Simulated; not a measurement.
# Ni3Tb3Ga9, PBE +U: a self-consistent calculation at fixed positions

Program: an electronic-structure code (development build), plane waves with its own PAW datasets. The cell is a known structure type with other elements put in, at an estimated volume. It was generated, and needn't be a real material.

## Input

Lengths are in Å, energies in eV and positions fractional. Keys for the starting density, mixing and convergence are left out.

```yaml
crystal:
  lattice:
    - [6.283306, 0.0, 0.0]
    - [0.0, 6.283306, 0.0]
    - [0.0, 0.0, 6.283306]
  atoms:
    - { symbol: Ni, position: [0.0, 0.5, 0.5] }
    - { symbol: Ni, position: [0.5, 0.0, 0.5] }
    - { symbol: Ni, position: [0.5, 0.5, 0.0] }
    - { symbol: Tb, position: [0.5, 0.0, 0.0] }
    - { symbol: Tb, position: [0.0, 0.5, 0.0] }
    - { symbol: Tb, position: [0.0, 0.0, 0.5] }
    - { symbol: Ga, position: [0.0, 0.0, 0.0] }
    - { symbol: Ga, position: [0.29015, 0.29015, 0.29015] }
    - { symbol: Ga, position: [0.70985, 0.29015, 0.29015] }
    - { symbol: Ga, position: [0.70985, 0.70985, 0.29015] }
    - { symbol: Ga, position: [0.29015, 0.70985, 0.29015] }
    - { symbol: Ga, position: [0.29015, 0.70985, 0.70985] }
    - { symbol: Ga, position: [0.70985, 0.70985, 0.70985] }
    - { symbol: Ga, position: [0.70985, 0.29015, 0.70985] }
    - { symbol: Ga, position: [0.29015, 0.29015, 0.70985] }
kpoints:
  mp_grid: { grid: [3, 3, 3], shift: [0.5, 0.5, 0.5] }
magnetization:
  spin_polarized: false
scf:
  occupations: { method: fermi_dirac }
hamiltonian:
  pseudopotentials: { kind: paw }
  xc: pbe
  hubbard:
    projectors: all-electron-ortho-atomic
    sites:
      - { species: Ni, l: d, u_eff: 2.44 }
      - { species: Tb, l: f, u_eff: 5.46 }
basis:
  ecutwfc: 420
```

## Result

- Free energy: -81381.3585 eV per cell, -5425.4239 eV per atom (its zero depends on the PAW datasets)
- Energy extrapolated to zero smearing: -81381.1745 eV per cell
- Valence electrons: 228
- k-points at the start of the run: 14 (the crystal's symmetry wasn't imposed)
- Spin: not polarised

Electrons near each atom are the smooth valence density's integral over a sphere (radii in Å: Ni 1.38, Tb 1.40, Ga 1.40). The spheres may overlap, only waves up to 11 Å⁻¹ are summed, and the values aren't ionic charges.

| Atom | Electrons |
|---|---|
| Ni 1 | 17.86 |
| Ni 2 | 17.86 |
| Ni 3 | 17.86 |
| Tb 4 | 16.94 |
| Tb 5 | 16.94 |
| Tb 6 | 16.94 |
| Ga 7 | 11.97 |
| Ga 8 | 12.26 |
| Ga 9 | 12.26 |
| Ga 10 | 12.26 |
| Ga 11 | 12.26 |
| Ga 12 | 12.26 |
| Ga 13 | 12.26 |
| Ga 14 | 12.26 |
| Ga 15 | 12.26 |

Eigenvalues of the Hubbard occupation matrices (for one spin):

- Ni 1 3d: 0.86 0.86 0.91 0.91 0.92
- Ni 2 3d: 0.86 0.87 0.91 0.91 0.92
- Ni 3 3d: 0.87 0.87 0.90 0.91 0.92
- Tb 4 4f: 0.02 0.03 0.06 0.99 1.00 1.00 1.00
- Tb 5 4f: 0.02 0.02 0.06 0.99 1.00 1.00 1.00
- Tb 6 4f: 0.02 0.02 0.06 0.99 1.00 1.00 1.00

Long-wave Fourier components of the smooth valence density, as its integral over the cell times exp(-iG·r), in electrons:

| h k l | d, Å | Re | Im |
|---|---|---|---|
| 0 0 1 | 6.283 | -12.0 | 0.00 |
| 0 1 0 | 6.283 | -12.0 | 0.00 |
| 1 0 0 | 6.283 | -11.9 | 0.00 |
| 0 1 1 | 4.443 | -14.4 | 0.00 |
| 0 1 -1 | 4.443 | -14.4 | 0.00 |
| 1 0 1 | 4.443 | -14.4 | 0.00 |
| 1 0 -1 | 4.443 | -14.4 | 0.00 |
| 1 1 0 | 4.443 | -14.4 | 0.00 |
| 1 -1 0 | 4.443 | -14.4 | 0.00 |
| 1 1 1 | 3.628 | 13.8 | 0.00 |
| 1 1 -1 | 3.628 | 13.8 | 0.00 |
| 1 -1 1 | 3.628 | 13.8 | 0.00 |
| 1 -1 -1 | 3.628 | 13.8 | 0.00 |
| 0 0 2 | 3.142 | 21.7 | 0.00 |

This state isn't known to be the ground state.
